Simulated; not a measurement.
# Si6Zr3Cu4, r2SCAN +U: a self-consistent calculation at fixed positions

Program: an electronic-structure code (development build), plane waves with its own PAW datasets. The cell is a slab in vacuum. It was generated, and needn't be a real material.

## Input

Lengths are in Å, energies in eV and positions fractional. Keys for the starting density, mixing and convergence are left out.

```yaml
crystal:
  lattice:
    - [3.709284, 0.0, 0.0]
    - [0.133609, -3.722497, 0.0]
    - [0.0, 0.0, 24.293173]
  atoms:
    - { symbol: Si, position: [0.896141, 0.854528, 0.034768] }
    - { symbol: Si, position: [0.36009, 0.260851, 0.282855] }
    - { symbol: Zr, position: [0.395627, 0.209841, 0.454292] }
    - { symbol: Si, position: [0.3492, 0.860785, 0.159331] }
    - { symbol: Si, position: [0.853947, 0.300313, 0.148446] }
    - { symbol: Si, position: [0.875708, 0.709753, 0.507214] }
    - { symbol: Si, position: [0.907387, 0.726324, 0.409163] }
    - { symbol: Cu, position: [0.370874, 0.729285, 0.350456] }
    - { symbol: Cu, position: [0.868652, 0.272532, 0.351949] }
    - { symbol: Cu, position: [0.414982, 0.805836, 0.574686] }
    - { symbol: Cu, position: [0.868816, 0.168254, 0.567408] }
    - { symbol: Zr, position: [0.303919, 0.377552, 0.072164] }
    - { symbol: Zr, position: [0.874238, 0.846894, 0.256345] }
kpoints:
  mp_grid: { grid: [5, 5, 1], shift: [0.5, 0.0, 0.0] }
magnetization:
  spin_polarized: false
scf:
  occupations: { method: fermi_dirac, width: 0.0114 }
  lower_state_search: "off"
hamiltonian:
  pseudopotentials: { kind: paw }
  xc: r2scan
  hubbard:
    projectors: all-electron-ortho-atomic
    sites: [{ species: Cu, l: d, u: 2.89, j: 0.74 }]
basis:
  ecutwfc: 500
```

## Result

- Free energy: -42943.9648 eV per cell, -3303.3819 eV per atom (its zero depends on the PAW datasets)
- Energy extrapolated to zero smearing: -42943.9629 eV per cell
- Valence electrons: 136
- k-points at the start of the run: 13
- Spin: not polarised

Electrons near each atom are the smooth valence density's integral over a sphere (radii in Å: Si 1.40, Zr 1.40, Cu 1.40). The spheres may overlap, only waves up to 11 Å⁻¹ are summed, and the values aren't ionic charges.

| Atom | Electrons |
|---|---|
| Si 1 | 3.17 |
| Si 2 | 3.69 |
| Zr 3 | 9.99 |
| Si 4 | 3.34 |
| Si 5 | 3.43 |
| Si 6 | 3.63 |
| Si 7 | 3.90 |
| Cu 8 | 19.06 |
| Cu 9 | 19.08 |
| Cu 10 | 18.56 |
| Cu 11 | 18.71 |
| Zr 12 | 10.24 |
| Zr 13 | 10.12 |

Eigenvalues of the Hubbard occupation matrices (for one spin):

- Cu 8 3d: 0.96 0.97 0.98 0.98 0.98
- Cu 9 3d: 0.96 0.97 0.98 0.98 0.98
- Cu 10 3d: 0.97 0.98 0.98 0.99 0.99
- Cu 11 3d: 0.96 0.98 0.98 0.98 0.99

Long-wave Fourier components of the smooth valence density, as its integral over the cell times exp(-iG·r), in electrons:

| h k l | d, Å | Re | Im |
|---|---|---|---|
| 0 0 1 | 24.293 | -57.5 | -47.6 |
| 0 0 2 | 12.147 | 20.1 | 0.77 |
| 0 0 3 | 8.098 | 17.9 | 11.6 |
| 0 0 4 | 6.073 | -24.8 | -55.3 |
| 0 0 5 | 4.859 | 12.8 | 37.5 |
| 0 0 6 | 4.049 | -16.3 | -27.7 |
| 0 1 0 | 3.723 | 10.6 | -2.46 |
| 1 0 0 | 3.707 | -3.07 | -0.69 |
| 0 1 1 | 3.679 | -14.1 | 5.85 |
| 0 1 -1 | 3.679 | -14.1 | -6.57 |
| 1 0 1 | 3.664 | 3.79 | -10.4 |
| 1 0 -1 | 3.664 | 5.64 | -2.52 |
| 0 1 2 | 3.559 | 4.53 | -20.3 |
| 0 1 -2 | 3.559 | 3.42 | -0.35 |

This state isn't known to be the ground state.
